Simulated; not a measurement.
# I4F4O8, PBE: a self-consistent calculation at fixed positions

Program: an electronic-structure code (development build), plane waves with its own PAW datasets. The cell is strained, with displaced atoms. It was generated, and needn't be a real material.

## Input

Lengths are in Å, energies in eV and positions fractional. Keys for the starting density, mixing and convergence are left out.

```yaml
crystal:
  lattice:
    - [5.484015, -0.004549, 0.006649]
    - [-0.004737, 5.714053, -0.029834]
    - [0.009396, -0.040484, 7.733174]
  atoms:
    - { symbol: I, position: [0.197107, 0.604891, 0.164943] }
    - { symbol: I, position: [0.29527, 0.422211, 0.664335] }
    - { symbol: I, position: [0.703377, 0.902493, 0.846698] }
    - { symbol: I, position: [0.796698, 0.120339, 0.344405] }
    - { symbol: F, position: [0.361019, 0.324476, 0.096974] }
    - { symbol: F, position: [0.145932, 0.701099, 0.583657] }
    - { symbol: F, position: [0.89478, 0.184357, 0.914103] }
    - { symbol: F, position: [0.630644, 0.806436, 0.42958] }
    - { symbol: O, position: [0.949534, 0.45774, 0.233987] }
    - { symbol: O, position: [0.557981, 0.555672, 0.733465] }
    - { symbol: O, position: [0.453669, 0.029663, 0.768744] }
    - { symbol: O, position: [0.065823, 0.963118, 0.255258] }
    - { symbol: O, position: [0.113759, 0.674222, 0.952701] }
    - { symbol: O, position: [0.413315, 0.321574, 0.445699] }
    - { symbol: O, position: [0.58547, 0.834549, 0.052022] }
    - { symbol: O, position: [0.891975, 0.159731, 0.543022] }
kpoints:
  mp_grid: { grid: [4, 3, 3], shift: [0.5, 0.0, 0.0] }
magnetization:
  spin_polarized: false
scf:
  occupations: { method: fermi_dirac }
  lower_state_search: "off"
hamiltonian:
  pseudopotentials: { kind: paw }
  xc: pbe
basis:
  ecutwfc: 420
```

## Result

- Free energy: -37801.4867 eV per cell, -2362.5929 eV per atom (its zero depends on the PAW datasets)
- Energy extrapolated to zero smearing: -37801.4867 eV per cell
- Valence electrons: 144
- k-points at the start of the run: 18
- Spin: not polarised

Electrons near each atom are the smooth valence density's integral over a sphere (radii in Å: I 1.40, F 0.96, O 0.95). The spheres may overlap, only waves up to 11 Å⁻¹ are summed, and the values aren't ionic charges.

| Atom | Electrons |
|---|---|
| I 1 | 16.32 |
| I 2 | 15.85 |
| I 3 | 16.27 |
| I 4 | 16.04 |
| F 5 | 6.73 |
| F 6 | 6.71 |
| F 7 | 6.68 |
| F 8 | 6.64 |
| O 9 | 5.90 |
| O 10 | 5.84 |
| O 11 | 5.88 |
| O 12 | 5.70 |
| O 13 | 5.78 |
| O 14 | 5.63 |
| O 15 | 5.76 |
| O 16 | 5.91 |

Long-wave Fourier components of the smooth valence density, as the integral over the cell of the density times exp(-iG·r), in electrons:

| h k l | d, Å | Re | Im |
|---|---|---|---|
| 0 0 1 | 7.733 | 0.00 | -0.72 |
| 0 1 0 | 5.714 | -0.56 | 1.79 |
| 1 0 0 | 5.484 | -0.10 | -1.54 |
| 0 1 -1 | 4.619 | 4.41 | 12.3 |
| 0 1 1 | 4.573 | -2.44 | 14.3 |
| 1 0 1 | 4.478 | 0.62 | -20.3 |
| 1 0 -1 | 4.468 | 2.30 | 16.8 |
| 1 -1 0 | 3.960 | -3.14 | 44.3 |
| 1 1 0 | 3.953 | 3.71 | 39.5 |
| 0 0 2 | 3.866 | -11.1 | 0.24 |
| 1 -1 1 | 3.538 | -10.8 | 13.0 |
| 1 1 -1 | 3.528 | -11.1 | 10.7 |
| 1 1 1 | 3.512 | -11.4 | -11.1 |
| 1 -1 -1 | 3.512 | -3.99 | -11.4 |

This state isn't known to be the ground state.
